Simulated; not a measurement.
# YNaS2, a composed functional: a self-consistent calculation at fixed positions

Program: an electronic-structure code (development build), plane waves with its own PAW datasets. The cell is strained, with displaced atoms. It was generated, and needn't be a real material.

## Input

Lengths are in Å, energies in eV and positions fractional. Keys for the starting density, mixing and convergence are left out.

```yaml
crystal:
  lattice:
    - [3.813866, 0.005338, -0.001413]
    - [-1.90231, 3.311901, 0.009063]
    - [-1.907754, 1.118323, 6.448964]
  atoms:
    - { symbol: "Y", position: [0.482609, 0.465, 0.488186] }
    - { symbol: Na, position: [0.0152, 0.983585, 0.982232] }
    - { symbol: S, position: [0.229723, 0.721135, 0.727624] }
    - { symbol: S, position: [0.769486, 0.221563, 0.283671] }
kpoints:
  mp_grid: { grid: [3, 3, 2], shift: [0, 0, 0] }
magnetization:
  spin_polarized: false
scf:
  occupations: { method: gaussian, width: 0.2715 }
hamiltonian:
  pseudopotentials: { kind: paw }
  xc: { exchange: pbesol, correlation: pbesol, exx: { coeff: 0.112 } }
basis:
  ecutwfc: 420
```

## Result

The hybrid ran on the mesh above. Its free energy and density were then corrected to a 6×6×3 mesh, by adding the change that a PBEsol run showed between the two meshes.

- Free energy: -7062.6611 eV per cell, -1765.6653 eV per atom (its zero depends on the PAW datasets)
- Valence electrons: 32
- k-points at the start of the run: 10
- Spin: not polarised

Electrons near each atom are the smooth valence density's integral over a sphere (radii in Å: Y 1.40, Na 1.40, S 1.32). The spheres may overlap, only waves up to 11 Å⁻¹ are summed, and the values aren't ionic charges.

| Atom | Electrons |
|---|---|
| Y 1 | 9.04 |
| Na 2 | 8.34 |
| S 3 | 5.47 |
| S 4 | 5.53 |

Long-wave Fourier components of the smooth valence density, as its integral over the cell times exp(-iG·r), in electrons:

| h k l | d, Å | Re | Im |
|---|---|---|---|
| 0 0 1 | 6.445 | -2.62 | 0.35 |
| 0 1 0 | 3.264 | 1.25 | -0.55 |
| 1 0 0 | 3.263 | 1.95 | -1.28 |
| 1 -1 -1 | 3.256 | 1.26 | -1.10 |
| 0 0 2 | 3.223 | 6.65 | 2.79 |
| 0 1 1 | 3.140 | 6.22 | 2.23 |
| 1 0 -1 | 3.130 | 6.33 | -1.43 |
| 1 -1 0 | 3.122 | 6.44 | -0.93 |
| 1 0 1 | 2.733 | 15.3 | 0.80 |
| 1 -1 -2 | 2.731 | 14.7 | -4.27 |
| 0 1 -1 | 2.727 | 15.3 | 1.58 |
| 0 1 2 | 2.523 | 3.23 | 0.60 |
| 1 0 -2 | 2.512 | 2.52 | -1.71 |
| 1 -1 1 | 2.507 | 3.04 | -0.61 |

This state isn't known to be the ground state.
